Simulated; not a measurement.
# VK2F6, PBE +U: a self-consistent calculation at fixed positions

Program: an electronic-structure code (development build), plane waves with its own PAW datasets. The cell is a known structure type with other elements put in, at an estimated volume. It was generated, and needn't be a real material.

## Input

Lengths are in Å, energies in eV and positions fractional. Keys for the starting density, mixing and convergence are left out.

```yaml
crystal:
  lattice:
    - [0.0, 4.10800506, 4.10800506]
    - [4.10800506, 0.0, 4.10800506]
    - [4.10800506, 4.10800506, 0.0]
  symmetry: { detect: false, time_reversal: true }
  atoms:
    - { symbol: V, position: [0.0, 0.0, 0.0], spin: 1.0 }
    - { symbol: K, position: [0.25, 0.25, 0.25] }
    - { symbol: K, position: [0.75, 0.75, 0.75] }
    - { symbol: F, position: [0.773733223, 0.226266777, 0.226266777] }
    - { symbol: F, position: [0.226266777, 0.773733223, 0.773733223] }
    - { symbol: F, position: [0.226266777, 0.773733223, 0.226266777] }
    - { symbol: F, position: [0.773733223, 0.226266777, 0.773733223] }
    - { symbol: F, position: [0.226266777, 0.226266777, 0.773733223] }
    - { symbol: F, position: [0.773733223, 0.773733223, 0.226266777] }
kpoints:
  mp_grid: { grid: [4, 4, 4], shift: [0.0, 0.0, 0.0] }
magnetization:
  spin_polarized: true
scf:
  occupations: { method: gaussian, width: 0.0172 }
hamiltonian:
  pseudopotentials: { kind: paw }
  xc: pbe
  hubbard:
    projectors: all-electron-ortho-atomic
    sites: [{ species: V, l: d, u_eff: 5.83 }]
basis:
  ecutwfc: 420
```

## Result

- Free energy: -10843.4396 eV per cell, -1204.8266 eV per atom (its zero depends on the PAW datasets)
- Energy extrapolated to zero smearing: -10843.4396 eV per cell
- Valence electrons: 73
- k-points at the start of the run: 36
- Spin: collinear
- Total spin moment of the cell: about 1.0 μB

Electrons near each atom are the smooth valence density's integral over a sphere (radii in Å: V 1.40, K 1.40, F 0.96). The spheres may overlap, only waves up to 11 Å⁻¹ are summed, and the values aren't ionic charges. The spin moments are the program's own, from other spheres that don't overlap.

| Atom | Electrons | Spin moment, μB |
|---|---|---|
| V 1 | 13.68 | 0.80 |
| K 2 | 7.82 | 0.00 |
| K 3 | 7.82 | 0.00 |
| F 4 | 6.72 | -0.01 |
| F 5 | 6.72 | -0.01 |
| F 6 | 6.72 | -0.01 |
| F 7 | 6.72 | -0.01 |
| F 8 | 6.73 | 0.01 |
| F 9 | 6.73 | 0.01 |

Eigenvalues of the Hubbard occupation matrices (spin up; spin down):

- V 1 3d: 0.16 0.17 0.30 0.31 0.99; 0.11 0.14 0.14 0.27 0.28

Long-wave Fourier components of the smooth valence density, as the integral over the cell of the density times exp(-iG·r), in electrons:

| h k l | d, Å | Re | Im |
|---|---|---|---|
| 0 0 1 | 4.744 | 15.9 | 0.00 |
| 0 1 0 | 4.744 | 15.9 | 0.00 |
| 1 0 0 | 4.744 | 15.9 | 0.00 |
| 1 1 1 | 4.744 | 15.9 | 0.00 |
| 0 1 1 | 4.108 | 10.0 | 0.00 |
| 1 0 1 | 4.108 | 10.0 | 0.00 |
| 1 1 0 | 4.108 | 9.91 | 0.00 |
| 0 1 -1 | 2.905 | 7.82 | 0.00 |
| 1 0 -1 | 2.905 | 7.82 | 0.00 |
| 1 1 2 | 2.905 | 7.95 | 0.00 |
| 1 -1 0 | 2.905 | 7.78 | 0.00 |
| 1 2 1 | 2.905 | 7.82 | 0.00 |
| 2 1 1 | 2.905 | 7.82 | 0.00 |
| 0 1 2 | 2.477 | 5.68 | 0.00 |

This state isn't known to be the ground state.
